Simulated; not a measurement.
# O10Na2V4, PBE +U: a self-consistent calculation at fixed positions

Program: an electronic-structure code (development build), plane waves with its own PAW datasets. The cell matches entry 1542198 of the Crystallography Open Database, at 0.992 times its volume per atom.

## Input

Lengths are in Å, energies in eV and positions fractional. Keys for the starting density, mixing and convergence are left out.

```yaml
crystal:
  lattice:
    - [11.29850145, 0.0, 0.0]
    - [0.0, 3.60227622, 0.0]
    - [0.0, 0.0, 4.77810226]
  atoms:
    - { symbol: O, position: [0.177, 0.0, 0.47] }
    - { symbol: O, position: [0.677, 0.5, 0.53] }
    - { symbol: Na, position: [0.465, 0.0, 0.44] }
    - { symbol: Na, position: [0.965, 0.5, 0.56] }
    - { symbol: O, position: [0.83, 0.0, 0.406] }
    - { symbol: O, position: [0.33, 0.5, 0.594] }
    - { symbol: O, position: [0.998, 0.0, 0.005] }
    - { symbol: O, position: [0.498, 0.5, 0.995] }
    - { symbol: O, position: [0.315, 0.0, 0.021] }
    - { symbol: O, position: [0.815, 0.5, 0.979] }
    - { symbol: V, position: [0.1614, 0.0, 0.119] }
    - { symbol: V, position: [0.6614, 0.5, 0.881] }
    - { symbol: O, position: [0.676, 0.0, 0.06] }
    - { symbol: O, position: [0.176, 0.5, 0.94] }
    - { symbol: V, position: [0.8537, 0.0, 0.0945] }
    - { symbol: V, position: [0.3537, 0.5, 0.9055] }
kpoints:
  mp_grid: { grid: [2, 5, 4], shift: [0.5, 0.5, 0.0] }
magnetization:
  spin_polarized: true
scf:
  occupations: { method: fermi_dirac, width: 0.0282 }
hamiltonian:
  pseudopotentials: { kind: paw }
  xc: pbe
  hubbard:
    projectors: all-electron-ortho-atomic
    sites: [{ species: V, l: d, u: 6.94, j: 0.46 }]
total_charge: -1
basis:
  ecutwfc: 420
```

## Result

- Free energy: -20272.2967 eV per cell, -1267.0185 eV per atom (its zero depends on the PAW datasets)
- Energy extrapolated to zero smearing: -20272.2929 eV per cell
- Valence electrons: 131
- k-points at the start of the run: 9
- Spin: collinear
- Total spin moment of the cell: about 3.0 μB

Electrons near each atom are the smooth valence density's integral over a sphere (radii in Å: O 0.95, Na 1.40, V 1.40). The spheres may overlap, only waves up to 11 Å⁻¹ are summed, and the values aren't ionic charges. The spin moments are the program's own, from other spheres that don't overlap.

| Atom | Electrons | Spin moment, μB |
|---|---|---|
| O 1 | 5.67 | -0.12 |
| O 2 | 5.67 | -0.12 |
| Na 3 | 8.22 | 0.00 |
| Na 4 | 8.22 | 0.00 |
| O 5 | 5.93 | -0.05 |
| O 6 | 5.93 | -0.05 |
| O 7 | 5.84 | -0.10 |
| O 8 | 5.84 | -0.10 |
| O 9 | 5.88 | -0.06 |
| O 10 | 5.88 | -0.06 |
| V 11 | 13.75 | 0.76 |
| V 12 | 13.75 | 0.76 |
| O 13 | 5.75 | -0.03 |
| O 14 | 5.75 | -0.03 |
| V 15 | 15.03 | 0.47 |
| V 16 | 15.03 | 0.47 |

Long-wave Fourier components of the smooth valence density, as its integral over the cell times exp(-iG·r), in electrons:

| h k l | d, Å | Re | Im |
|---|---|---|---|
| 2 0 0 | 5.649 | -17.3 | 8.07 |
| 0 0 1 | 4.778 | 30.4 | 0.00 |
| 1 0 1 | 4.401 | 1.80 | -10.4 |
| 1 0 -1 | 4.401 | -1.80 | 10.4 |
| 2 0 1 | 3.648 | -13.8 | -2.16 |
| 2 0 -1 | 3.648 | -13.8 | -2.16 |
| 1 1 0 | 3.432 | 17.0 | -4.26 |
| 1 -1 0 | 3.432 | 17.0 | -4.26 |
| 3 0 1 | 2.958 | -0.73 | 25.3 |
| 3 0 -1 | 2.958 | 0.73 | -25.3 |
| 0 1 1 | 2.876 | 0.00 | -36.0 |
| 0 1 -1 | 2.876 | 0.00 | 36.0 |
| 4 0 0 | 2.825 | -15.1 | 15.1 |
| 1 1 1 | 2.788 | 19.9 | 3.99 |

This state isn't known to be the ground state.
